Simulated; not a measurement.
# Ta2O5, PBE: a self-consistent calculation at fixed positions

Program: an electronic-structure code (development build), plane waves with its own PAW datasets. The cell is strained, with displaced atoms. It was generated, and needn't be a real material.

## Input

Lengths are in Å, energies in eV and positions fractional. Keys for the starting density, mixing and convergence are left out.

```yaml
crystal:
  lattice:
    - [2.66863631, 2.44246944, -0.11091557]
    - [2.59489632, -2.36047369, 0.00574863]
    - [1.95354891, 0.16674096, -5.86832124]
  atoms:
    - { symbol: Ta, position: [0.17845085, 0.22029379, 0.72644668] }
    - { symbol: Ta, position: [0.79389671, 0.77068677, 0.2653272] }
    - { symbol: O, position: [0.32997294, 0.02460584, 0.07284599] }
    - { symbol: O, position: [0.94969417, 0.65297441, 0.93035684] }
    - { symbol: O, position: [0.79212327, 0.40080541, 0.68267648] }
    - { symbol: O, position: [0.55345146, 0.22730861, 0.33155796] }
    - { symbol: O, position: [0.21135927, 0.79251623, 0.49459369] }
kpoints:
  mp_grid: { grid: [5, 5, 3], shift: [0.0, 0.0, 0.0] }
magnetization:
  spin_polarized: false
scf:
  occupations: { method: tetrahedron }
  lower_state_search: "off"
hamiltonian:
  pseudopotentials: { kind: paw }
  xc: pbe
basis:
  ecutwfc: 420
```

## Result

- Free energy: -22700.5361 eV per cell, -3242.9337 eV per atom (its zero depends on the PAW datasets)
- Valence electrons: 56
- k-points at the start of the run: 38
- Spin: not polarised

Electrons near each atom are the smooth valence density's integral over a sphere (radii in Å: Ta 1.40, O 0.95). The spheres may overlap, only waves up to 11 Å⁻¹ are summed, and the values aren't ionic charges.

| Atom | Electrons |
|---|---|
| Ta 1 | 12.47 |
| Ta 2 | 11.51 |
| O 3 | 5.65 |
| O 4 | 5.73 |
| O 5 | 6.17 |
| O 6 | 5.86 |
| O 7 | 5.77 |

Long-wave Fourier components of the smooth valence density, as its integral over the cell times exp(-iG·r), in electrons:

| h k l | d, Å | Re | Im |
|---|---|---|---|
| 0 0 1 | 5.823 | -2.91 | -0.14 |
| 1 0 0 | 3.473 | 5.40 | -0.84 |
| 0 1 0 | 3.425 | 2.37 | 0.34 |
| 1 0 1 | 3.411 | 9.90 | 9.12 |
| 0 1 1 | 3.245 | 11.7 | -4.81 |
| 0 0 2 | 2.912 | -7.28 | 0.02 |
| 0 1 -1 | 2.727 | -7.00 | 8.14 |
| 1 0 -1 | 2.683 | -3.93 | -8.10 |
| 1 1 1 | 2.619 | 0.66 | 0.06 |
| 1 0 2 | 2.600 | -4.45 | -9.15 |
| 1 1 0 | 2.480 | -8.02 | -1.71 |
| 0 1 2 | 2.471 | -1.95 | 6.98 |
| 1 -1 0 | 2.399 | -0.93 | -14.1 |
| 1 1 2 | 2.306 | -3.89 | 0.55 |

This state isn't known to be the ground state.
